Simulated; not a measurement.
# Fe6Ga6Ta, r2SCAN: a self-consistent calculation at fixed positions

Program: an electronic-structure code (development build), plane waves with its own PAW datasets. The cell is a known structure type with other elements put in, at an estimated volume. It was generated, and needn't be a real material.

## Input

Lengths are in Å, energies in eV and positions fractional. Keys for the starting density, mixing and convergence are left out.

```yaml
crystal:
  lattice:
    - [0.0, 0.0, 5.059022]
    - [4.257598, -4.349506, 2.529511]
    - [4.257598, 4.349506, -2.529511]
  atoms:
    - { symbol: Fe, position: [0.5, 0.757, 0.757] }
    - { symbol: Fe, position: [0.5, 0.243, 0.243] }
    - { symbol: Ga, position: [0.335, 0.165, 0.835] }
    - { symbol: Ga, position: [0.665, 0.835, 0.165] }
    - { symbol: Ga, position: [0.0, 0.336, 0.336] }
    - { symbol: Ga, position: [0.0, 0.664, 0.664] }
    - { symbol: Ta, position: [0.0, 0.0, 0.0] }
    - { symbol: Ga, position: [0.345, 0.655, 0.345] }
    - { symbol: Ga, position: [0.655, 0.345, 0.655] }
    - { symbol: Fe, position: [0.5, 0.0, 0.5] }
    - { symbol: Fe, position: [0.0, 0.0, 0.5] }
    - { symbol: Fe, position: [0.5, 0.5, 0.0] }
    - { symbol: Fe, position: [0.0, 0.5, 0.0] }
kpoints:
  mp_grid: { grid: [4, 3, 3], shift: [0.5, 0.5, 0.5] }
magnetization:
  spin_polarized: false
scf:
  occupations: { method: gaussian, width: 0.0115 }
  lower_state_search: "off"
hamiltonian:
  pseudopotentials: { kind: paw }
  xc: r2scan
basis:
  ecutwfc: 500
```

## Result

- Free energy: -59596.4790 eV per cell, -4584.3445 eV per atom (its zero depends on the PAW datasets)
- Energy extrapolated to zero smearing: -59596.4769 eV per cell
- Valence electrons: 187
- k-points at the start of the run: 12
- Spin: not polarised

Electrons near each atom are the smooth valence density's integral over a sphere (radii in Å: Fe 1.40, Ga 1.40, Ta 1.40). The spheres may overlap, only waves up to 11 Å⁻¹ are summed, and the values aren't ionic charges.

| Atom | Electrons |
|---|---|
| Fe 1 | 15.93 |
| Fe 2 | 15.93 |
| Ga 3 | 12.28 |
| Ga 4 | 12.28 |
| Ga 5 | 12.15 |
| Ga 6 | 12.15 |
| Ta 7 | 10.77 |
| Ga 8 | 12.20 |
| Ga 9 | 12.20 |
| Fe 10 | 15.90 |
| Fe 11 | 15.90 |
| Fe 12 | 15.90 |
| Fe 13 | 15.90 |

Long-wave Fourier components of the smooth valence density, as its integral over the cell times exp(-iG·r), in electrons:

| h k l | d, Å | Re | Im |
|---|---|---|---|
| 0 0 1 | 6.085 | -1.23 | 0.00 |
| 0 1 0 | 6.085 | -1.23 | 0.00 |
| 1 0 0 | 4.373 | -19.5 | 0.00 |
| 1 1 -1 | 4.373 | -19.5 | 0.00 |
| 0 1 -1 | 4.349 | -14.7 | 0.00 |
| 1 0 -1 | 4.349 | -3.14 | 0.00 |
| 1 1 0 | 4.349 | -3.14 | 0.00 |
| 0 1 1 | 4.258 | -39.0 | 0.00 |
| 1 0 1 | 3.075 | -1.76 | 0.00 |
| 1 1 -2 | 3.075 | -1.76 | 0.00 |
| 1 2 -1 | 3.075 | -1.76 | 0.00 |
| 1 -1 0 | 3.075 | -1.76 | 0.00 |
| 1 0 -2 | 3.051 | 1.35 | 0.00 |
| 1 1 1 | 3.051 | 1.35 | 0.00 |

This state isn't known to be the ground state.
